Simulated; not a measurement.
# La2O2F2, Hartree-Fock: a self-consistent calculation at fixed positions

Program: an electronic-structure code (development build), plane waves with its own PAW datasets. The cell matches entry 9009072 of the Crystallography Open Database, at 0.984 times its volume per atom.

## Input

Lengths are in Å, energies in eV and positions fractional. Keys for the starting density, mixing and convergence are left out.

```yaml
crystal:
  lattice:
    - [4.068775, 0.0, 0.0]
    - [0.0, 4.068775, 0.0]
    - [0.0, 0.0, 5.820208]
  atoms:
    - { symbol: La, position: [0.0, 0.5, 0.778] }
    - { symbol: La, position: [0.5, 0.0, 0.222] }
    - { symbol: O, position: [0.0, 0.0, 0.5] }
    - { symbol: O, position: [0.5, 0.5, 0.5] }
    - { symbol: F, position: [0.0, 0.0, 0.0] }
    - { symbol: F, position: [0.5, 0.5, 0.0] }
kpoints:
  mp_grid: { grid: [3, 3, 2], shift: [0, 0, 0] }
magnetization:
  spin_polarized: false
scf:
  occupations: { method: cold, width: 0.0119 }
hamiltonian:
  pseudopotentials: { kind: paw }
  xc: hf
basis:
  ecutwfc: 420
```

## Result

The hybrid ran on the mesh above. Its free energy and density were then corrected to a 5×5×3 mesh, by adding the change that a PBE run showed between the two meshes.

- Free energy: -15087.7510 eV per cell, -2514.6252 eV per atom (its zero depends on the PAW datasets)
- Valence electrons: 48
- k-points at the start of the run: 6
- Spin: not polarised

Electrons near each atom are the smooth valence density's integral over a sphere (radii in Å: La 1.40, O 0.95, F 0.96). The spheres may overlap, only waves up to 11 Å⁻¹ are summed, and the values aren't ionic charges.

| Atom | Electrons |
|---|---|
| La 1 | 7.97 |
| La 2 | 7.97 |
| O 3 | 5.74 |
| O 4 | 5.74 |
| F 5 | 6.93 |
| F 6 | 6.93 |

Long-wave Fourier components of the smooth valence density, as its integral over the cell times exp(-iG·r), in electrons:

| h k l | d, Å | Re | Im |
|---|---|---|---|
| 0 0 1 | 5.820 | 3.91 | 0.00 |
| 0 1 1 | 3.335 | 0.00 | -9.21 |
| 0 1 -1 | 3.335 | 0.00 | 9.21 |
| 1 0 1 | 3.335 | 0.00 | 9.21 |
| 1 0 -1 | 3.335 | 0.00 | -9.21 |
| 0 0 2 | 2.910 | 13.3 | 0.00 |
| 1 1 0 | 2.877 | 12.8 | 0.00 |
| 1 -1 0 | 2.877 | 12.8 | 0.00 |
| 1 1 1 | 2.579 | 0.81 | 0.00 |
| 1 1 -1 | 2.579 | 0.81 | 0.00 |
| 1 -1 1 | 2.579 | 0.81 | 0.00 |
| 1 -1 -1 | 2.579 | 0.81 | 0.00 |
| 0 1 2 | 2.367 | 0.00 | -2.03 |
| 0 1 -2 | 2.367 | 0.00 | 2.03 |

This state isn't known to be the ground state.
